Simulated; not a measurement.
# Fe2V2O8, PBE: a self-consistent calculation at fixed positions

Program: an electronic-structure code (development build), plane waves with its own PAW datasets. The cell matches entry 1544379 of the Crystallography Open Database, at 1.015 times its volume per atom.

## Input

Lengths are in Å, energies in eV and positions fractional. Keys for the starting density, mixing and convergence are left out.

```yaml
crystal:
  lattice:
    - [2.82840642, 4.15708004, 0.0]
    - [2.82840642, -4.15708004, 0.0]
    - [0.0, 0.0, -6.14265311]
  atoms:
    - { symbol: Fe, position: [0.0, 0.0, 0.0], spin: 4.0 }
    - { symbol: Fe, position: [0.0, 0.0, 0.5], spin: 4.0 }
    - { symbol: V, position: [0.3599, 0.6401, 0.75], spin: 2.0 }
    - { symbol: V, position: [0.6401, 0.3599, 0.25], spin: 2.0 }
    - { symbol: O, position: [0.2413, 0.7587, 0.9676], spin: 0.0 }
    - { symbol: O, position: [0.7587, 0.2413, 0.4676], spin: 0.0 }
    - { symbol: O, position: [0.7587, 0.2413, 0.0324], spin: 0.0 }
    - { symbol: O, position: [0.2413, 0.7587, 0.5324], spin: 0.0 }
    - { symbol: O, position: [0.2154, 0.2552, 0.75], spin: 0.0 }
    - { symbol: O, position: [0.7846, 0.7448, 0.25], spin: 0.0 }
    - { symbol: O, position: [0.2552, 0.2154, 0.25], spin: 0.0 }
    - { symbol: O, position: [0.7448, 0.7846, 0.75], spin: 0.0 }
kpoints:
  mp_grid: { grid: [4, 4, 3], shift: [0.0, 0.0, 0.0] }
magnetization:
  spin_polarized: true
scf:
  occupations: { method: fermi_dirac }
hamiltonian:
  pseudopotentials: { kind: paw }
  xc: pbe
total_charge: 2
basis:
  ecutwfc: 420
```

## Result

- Free energy: -19340.6380 eV per cell, -1611.7198 eV per atom (its zero depends on the PAW datasets)
- Energy extrapolated to zero smearing: -19340.5680 eV per cell
- Valence electrons: 104
- k-points at the start of the run: 14
- Spin: collinear
- Total spin moment of the cell: about 7.9 μB

Electrons near each atom are the smooth valence density's integral over a sphere (radii in Å: Fe 1.40, V 1.40, O 0.95). The spheres may overlap, only waves up to 11 Å⁻¹ are summed, and the values aren't ionic charges. The spin moments are the program's own, from other spheres that don't overlap.

| Atom | Electrons | Spin moment, μB |
|---|---|---|
| Fe 1 | 15.49 | 3.32 |
| Fe 2 | 15.49 | 3.32 |
| V 3 | 14.43 | 0.10 |
| V 4 | 14.43 | 0.10 |
| O 5 | 5.62 | -0.01 |
| O 6 | 5.62 | -0.01 |
| O 7 | 5.62 | -0.01 |
| O 8 | 5.62 | -0.01 |
| O 9 | 5.61 | 0.10 |
| O 10 | 5.61 | 0.10 |
| O 11 | 5.61 | 0.10 |
| O 12 | 5.61 | 0.10 |

Long-wave Fourier components of the smooth valence density, as its integral over the cell times exp(-iG·r), in electrons:

| h k l | d, Å | Re | Im |
|---|---|---|---|
| 0 1 0 | 4.677 | 16.7 | 0.00 |
| 1 0 0 | 4.677 | 16.7 | 0.00 |
| 1 -1 0 | 4.157 | 21.1 | 0.00 |
| 0 1 1 | 3.721 | -17.9 | 0.00 |
| 0 1 -1 | 3.721 | 17.9 | 0.00 |
| 1 0 1 | 3.721 | 17.9 | 0.00 |
| 1 0 -1 | 3.721 | -17.9 | 0.00 |
| 1 -1 1 | 3.443 | -21.6 | 0.00 |
| 1 -1 -1 | 3.443 | 21.6 | 0.00 |
| 0 0 2 | 3.071 | 4.13 | 0.00 |
| 1 1 0 | 2.828 | 37.2 | 0.00 |
| 0 1 2 | 2.567 | 28.8 | 0.00 |
| 0 1 -2 | 2.567 | 28.8 | 0.00 |
| 1 0 2 | 2.567 | 28.8 | 0.00 |

This state isn't known to be the ground state.
